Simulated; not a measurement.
# Hf6Zn12, PBE: a self-consistent calculation at fixed positions

Program: an electronic-structure code (development build), plane waves with its own PAW datasets. The cell is a slab in vacuum. It was generated, and needn't be a real material.

## Input

Lengths are in Å, energies in eV and positions fractional. Keys for the starting density, mixing and convergence are left out.

```yaml
crystal:
  lattice:
    - [5.209512, 0.0, 0.0]
    - [2.605494, -4.48807, 0.0]
    - [0.0, 0.0, 24.112808]
  atoms:
    - { symbol: Hf, position: [0.109249, 0.011859, 0.032831] }
    - { symbol: Hf, position: [0.386432, 0.37874, 0.204632] }
    - { symbol: Hf, position: [0.724208, 0.764369, 0.381003] }
    - { symbol: Hf, position: [0.38839, 0.402144, 0.071471] }
    - { symbol: Hf, position: [0.709683, 0.758461, 0.241957] }
    - { symbol: Hf, position: [0.008313, 0.137756, 0.422799] }
    - { symbol: Zn, position: [0.846718, 0.892669, 0.133758] }
    - { symbol: Zn, position: [0.223949, 0.286023, 0.303751] }
    - { symbol: Zn, position: [0.534415, 0.625338, 0.485044] }
    - { symbol: Zn, position: [0.871223, 0.432964, 0.138821] }
    - { symbol: Zn, position: [0.222591, 0.733165, 0.306192] }
    - { symbol: Zn, position: [0.560459, 0.105564, 0.477259] }
    - { symbol: Zn, position: [0.74643, 0.704611, 0.050394] }
    - { symbol: Zn, position: [0.07788, 0.101584, 0.228583] }
    - { symbol: Zn, position: [0.342566, 0.489471, 0.398028] }
    - { symbol: Zn, position: [0.382251, 0.903397, 0.136921] }
    - { symbol: Zn, position: [0.744017, 0.270677, 0.308921] }
    - { symbol: Zn, position: [0.041986, 0.639588, 0.479842] }
kpoints:
  mp_grid: { grid: [4, 4, 1], shift: [0.0, 0.0, 0.0] }
magnetization:
  spin_polarized: false
scf:
  occupations: { method: fermi_dirac }
  lower_state_search: "off"
hamiltonian:
  pseudopotentials: { kind: paw }
  xc: pbe
basis:
  ecutwfc: 420
```

## Result

- Free energy: -134153.9888 eV per cell, -7452.9994 eV per atom (its zero depends on the PAW datasets)
- Energy extrapolated to zero smearing: -134153.6732 eV per cell
- Valence electrons: 300
- k-points at the start of the run: 10
- Spin: not polarised

Electrons near each atom are the smooth valence density's integral over a sphere (radii in Å: Hf 1.40, Zn 1.40). The spheres may overlap, only waves up to 11 Å⁻¹ are summed, and the values aren't ionic charges.

| Atom | Electrons |
|---|---|
| Hf 1 | 23.85 |
| Hf 2 | 24.03 |
| Hf 3 | 23.94 |
| Hf 4 | 23.90 |
| Hf 5 | 23.95 |
| Hf 6 | 23.90 |
| Zn 7 | 11.61 |
| Zn 8 | 11.67 |
| Zn 9 | 11.35 |
| Zn 10 | 11.61 |
| Zn 11 | 11.61 |
| Zn 12 | 11.44 |
| Zn 13 | 11.43 |
| Zn 14 | 11.68 |
| Zn 15 | 11.60 |
| Zn 16 | 11.62 |
| Zn 17 | 11.54 |
| Zn 18 | 11.46 |

Long-wave Fourier components of the smooth valence density, as its integral over the cell times exp(-iG·r), in electrons:

| h k l | d, Å | Re | Im |
|---|---|---|---|
| 0 0 1 | 24.113 | -5.82 | -184 |
| 0 0 2 | 12.056 | 12.4 | -2.43 |
| 0 0 3 | 8.038 | -9.12 | -64.2 |
| 0 0 4 | 6.028 | 17.5 | 4.55 |
| 0 0 5 | 4.823 | 7.61 | -63.2 |
| 1 1 0 | 4.506 | -7.29 | 3.73 |
| 1 0 0 | 4.505 | -1.57 | -1.39 |
| 0 1 0 | 4.488 | -3.00 | 7.51 |
| 1 1 1 | 4.429 | 11.9 | 13.2 |
| 1 1 -1 | 4.429 | 1.79 | -14.9 |
| 1 0 1 | 4.429 | 0.77 | -15.7 |
| 1 0 -1 | 4.429 | -5.87 | -27.0 |
| 0 1 1 | 4.412 | 7.81 | -0.19 |
| 0 1 -1 | 4.412 | 2.88 | -15.2 |

This state isn't known to be the ground state.
